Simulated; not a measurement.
# Ca3Li3Pb3, PBE: a self-consistent calculation at fixed positions

Program: an electronic-structure code (development build), plane waves with its own PAW datasets. The cell is strained, with displaced atoms. It was generated, and needn't be a real material.

## Input

Lengths are in Å, energies in eV and positions fractional. Keys for the starting density, mixing and convergence are left out.

```yaml
crystal:
  lattice:
    - [2.489126, 4.466919, -0.059062]
    - [-2.437272, 4.436982, -0.062536]
    - [0.007738, -0.156406, 11.352823]
  atoms:
    - { symbol: Ca, position: [0.995225, 0.006843, 0.343206] }
    - { symbol: Ca, position: [0.01804, 0.00238, 0.66754] }
    - { symbol: Ca, position: [0.977625, 0.026398, 3.1e-05] }
    - { symbol: Li, position: [0.693846, 0.625266, 0.210751] }
    - { symbol: Li, position: [0.667581, 0.701809, 0.795659] }
    - { symbol: Li, position: [0.362937, 0.350956, 0.502569] }
    - { symbol: Pb, position: [0.294604, 0.363372, 0.159728] }
    - { symbol: Pb, position: [0.327702, 0.318839, 0.834182] }
    - { symbol: Pb, position: [0.678604, 0.62752, 0.50149] }
kpoints:
  mp_grid: { grid: [4, 4, 2], shift: [0.5, 0.5, 0.5] }
magnetization:
  spin_polarized: false
scf:
  occupations: { method: gaussian, width: 0.2157 }
  lower_state_search: "off"
hamiltonian:
  pseudopotentials: { kind: paw }
  xc: pbe
basis:
  ecutwfc: 420
```

## Result

- Free energy: -41787.7391 eV per cell, -4643.0821 eV per atom (its zero depends on the PAW datasets)
- Energy extrapolated to zero smearing: -41787.6968 eV per cell
- Valence electrons: 81
- k-points at the start of the run: 16
- Spin: not polarised

Electrons near each atom are the smooth valence density's integral over a sphere (radii in Å: Ca 1.40, Li 1.40, Pb 1.40). The spheres may overlap, only waves up to 11 Å⁻¹ are summed, and the values aren't ionic charges.

| Atom | Electrons |
|---|---|
| Ca 1 | 8.38 |
| Ca 2 | 8.39 |
| Ca 3 | 8.35 |
| Li 4 | 2.63 |
| Li 5 | 2.65 |
| Li 6 | 2.64 |
| Pb 7 | 12.08 |
| Pb 8 | 12.10 |
| Pb 9 | 12.14 |

Long-wave Fourier components of the smooth valence density, as its integral over the cell times exp(-iG·r), in electrons:

| h k l | d, Å | Re | Im |
|---|---|---|---|
| 0 0 1 | 11.350 | -1.25 | 0.74 |
| 0 0 2 | 5.675 | 0.04 | -0.04 |
| 1 1 0 | 4.450 | 3.23 | 4.40 |
| 1 0 0 | 4.332 | 6.00 | -6.75 |
| 0 1 0 | 4.288 | -0.19 | -9.17 |
| 1 1 -1 | 4.183 | -3.54 | 16.1 |
| 1 1 1 | 4.105 | -2.42 | 13.9 |
| 1 0 -1 | 4.063 | 0.52 | -12.5 |
| 1 0 1 | 4.031 | 1.52 | -16.0 |
| 0 1 -1 | 4.031 | 0.91 | -16.5 |
| 0 1 1 | 3.992 | 2.32 | -10.6 |
| 0 0 3 | 3.783 | -13.4 | -1.86 |
| 1 1 -2 | 3.550 | 3.93 | -9.56 |
| 1 0 -2 | 3.463 | 1.55 | 12.6 |

This state isn't known to be the ground state.
